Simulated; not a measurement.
# Ir2Eu4O6, r2SCAN: a self-consistent calculation at fixed positions

Program: an electronic-structure code (development build), plane waves with its own PAW datasets. The cell is a known structure type with other elements put in, at an estimated volume. It was generated, and needn't be a real material.

## Input

Lengths are in Å, energies in eV and positions fractional. Keys for the starting density, mixing and convergence are left out.

```yaml
crystal:
  lattice:
    - [5.296771, 0.0, 0.0]
    - [-2.648386, 4.587143, 0.0]
    - [0.0, 0.0, 8.106854]
  atoms:
    - { symbol: Ir, position: [0.0, 0.0, 0.0] }
    - { symbol: Ir, position: [0.0, 0.0, 0.5] }
    - { symbol: Eu, position: [0.66667, 0.33333, 0.55235] }
    - { symbol: Eu, position: [0.33334, 0.66667, 0.05235] }
    - { symbol: Eu, position: [0.66667, 0.33333, 0.94765] }
    - { symbol: Eu, position: [0.33333, 0.66666, 0.44765] }
    - { symbol: O, position: [0.3178, 0.1589, 0.25] }
    - { symbol: O, position: [0.1589, 0.3178, 0.75] }
    - { symbol: O, position: [0.8411, 0.1589, 0.25] }
    - { symbol: O, position: [0.6822, 0.8411, 0.75] }
    - { symbol: O, position: [0.8411, 0.6822, 0.25] }
    - { symbol: O, position: [0.1589, 0.8411, 0.75] }
kpoints:
  mp_grid: { grid: [4, 4, 3], shift: [0.0, 0.0, 0.5] }
magnetization:
  spin_polarized: false
scf:
  occupations: { method: fermi_dirac, width: 0.0173 }
hamiltonian:
  pseudopotentials: { kind: paw }
  xc: r2scan
basis:
  ecutwfc: 500
```

## Result

- Free energy: -62391.4400 eV per cell, -5199.2867 eV per atom (its zero depends on the PAW datasets)
- Energy extrapolated to zero smearing: -62391.4265 eV per cell
- Valence electrons: 138
- k-points at the start of the run: 26 (the crystal's symmetry wasn't imposed)
- Spin: not polarised

Electrons near each atom are the smooth valence density's integral over a sphere (radii in Å: Ir 1.40, Eu 1.40, O 0.95). The spheres may overlap, only waves up to 11 Å⁻¹ are summed, and the values aren't ionic charges.

| Atom | Electrons |
|---|---|
| Ir 1 | 15.63 |
| Ir 2 | 15.63 |
| Eu 3 | 14.71 |
| Eu 4 | 14.71 |
| Eu 5 | 14.71 |
| Eu 6 | 14.71 |
| O 7 | 5.43 |
| O 8 | 5.43 |
| O 9 | 5.43 |
| O 10 | 5.43 |
| O 11 | 5.43 |
| O 12 | 5.43 |

Long-wave Fourier components of the smooth valence density, as its integral over the cell times exp(-iG·r), in electrons:

| h k l | d, Å | Re | Im |
|---|---|---|---|
| 0 1 0 | 4.587 | 8.31 | 0.00 |
| 1 -1 0 | 4.587 | 8.30 | 0.00 |
| 1 0 0 | 4.587 | 8.31 | 0.00 |
| 0 0 2 | 4.053 | 31.6 | 0.00 |
| 0 1 1 | 3.992 | 5.15 | 0.00 |
| 0 1 -1 | 3.992 | -5.15 | 0.00 |
| 1 -1 1 | 3.992 | 5.15 | 0.00 |
| 1 -1 -1 | 3.992 | -5.15 | 0.00 |
| 1 0 1 | 3.992 | -5.15 | 0.00 |
| 1 0 -1 | 3.992 | 5.15 | 0.00 |
| 0 1 2 | 3.038 | -1.13 | 0.00 |
| 0 1 -2 | 3.038 | -1.13 | 0.00 |
| 1 -1 2 | 3.038 | -1.13 | 0.00 |
| 1 -1 -2 | 3.038 | -1.13 | 0.00 |

This state isn't known to be the ground state.
